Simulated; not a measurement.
# CsO2Cu3, r2SCAN +U: a self-consistent calculation at fixed positions

Program: an electronic-structure code (development build), plane waves with its own PAW datasets. The cell matches entry 1534985 of the Crystallography Open Database, at 1.028 times its volume per atom.

## Input

Lengths are in Å, energies in eV and positions fractional. Keys for the starting density, mixing and convergence are left out.

```yaml
crystal:
  lattice:
    - [5.29848205, 0.0, 0.0]
    - [-2.64924103, 4.58861666, 0.0]
    - [0.0, 0.0, 5.49225511]
  atoms:
    - { symbol: Cs, position: [0.0, 0.0, 0.5] }
    - { symbol: O, position: [0.3333, 0.6667, 0.19] }
    - { symbol: O, position: [0.6667, 0.3333, 0.81] }
    - { symbol: Cu, position: [0.5, 0.5, 0.0] }
    - { symbol: Cu, position: [0.5, 0.0, 0.0] }
    - { symbol: Cu, position: [0.0, 0.5, 0.0] }
kpoints:
  mp_grid: { grid: [4, 4, 4], shift: [0.0, 0.0, 0.5] }
magnetization:
  spin_polarized: true
scf:
  occupations: { method: fermi_dirac }
hamiltonian:
  pseudopotentials: { kind: paw }
  xc: r2scan
  hubbard:
    projectors: all-electron-ortho-atomic
    sites: [{ species: Cu, l: d, u_eff: 5.97 }]
basis:
  ecutwfc: 500
```

## Result

- Free energy: -26714.1259 eV per cell, -4452.3543 eV per atom (its zero depends on the PAW datasets)
- Energy extrapolated to zero smearing: -26714.1259 eV per cell
- Valence electrons: 78
- k-points at the start of the run: 20
- Spin: collinear, with every site's spin moment under 0.01 μB

Electrons near each atom are the smooth valence density's integral over a sphere (radii in Å: Cs 1.40, O 0.95, Cu 1.40). The spheres may overlap, only waves up to 11 Å⁻¹ are summed, and the values aren't ionic charges.

| Atom | Electrons |
|---|---|
| Cs 1 | 6.71 |
| O 2 | 5.68 |
| O 3 | 5.68 |
| Cu 4 | 19.12 |
| Cu 5 | 19.13 |
| Cu 6 | 19.13 |

Long-wave Fourier components of the smooth valence density, as its integral over the cell times exp(-iG·r), in electrons:

| h k l | d, Å | Re | Im |
|---|---|---|---|
| 0 0 1 | 5.492 | 49.9 | 0.00 |
| 1 -1 0 | 4.589 | -16.8 | 0.00 |
| 0 1 0 | 4.589 | -16.8 | 0.00 |
| 1 0 0 | 4.589 | -16.8 | 0.00 |
| 1 -1 1 | 3.521 | -13.3 | 0.00 |
| 1 -1 -1 | 3.521 | -29.1 | 0.00 |
| 0 1 1 | 3.521 | -13.3 | 0.00 |
| 0 1 -1 | 3.521 | -29.1 | 0.00 |
| 1 0 1 | 3.521 | -29.1 | 0.00 |
| 1 0 -1 | 3.521 | -13.3 | 0.00 |
| 0 0 2 | 2.746 | 38.2 | 0.00 |
| 1 -2 0 | 2.649 | -3.41 | 0.00 |
| 2 -1 0 | 2.649 | -3.41 | 0.00 |
| 1 1 0 | 2.649 | -3.41 | 0.00 |

This state isn't known to be the ground state.
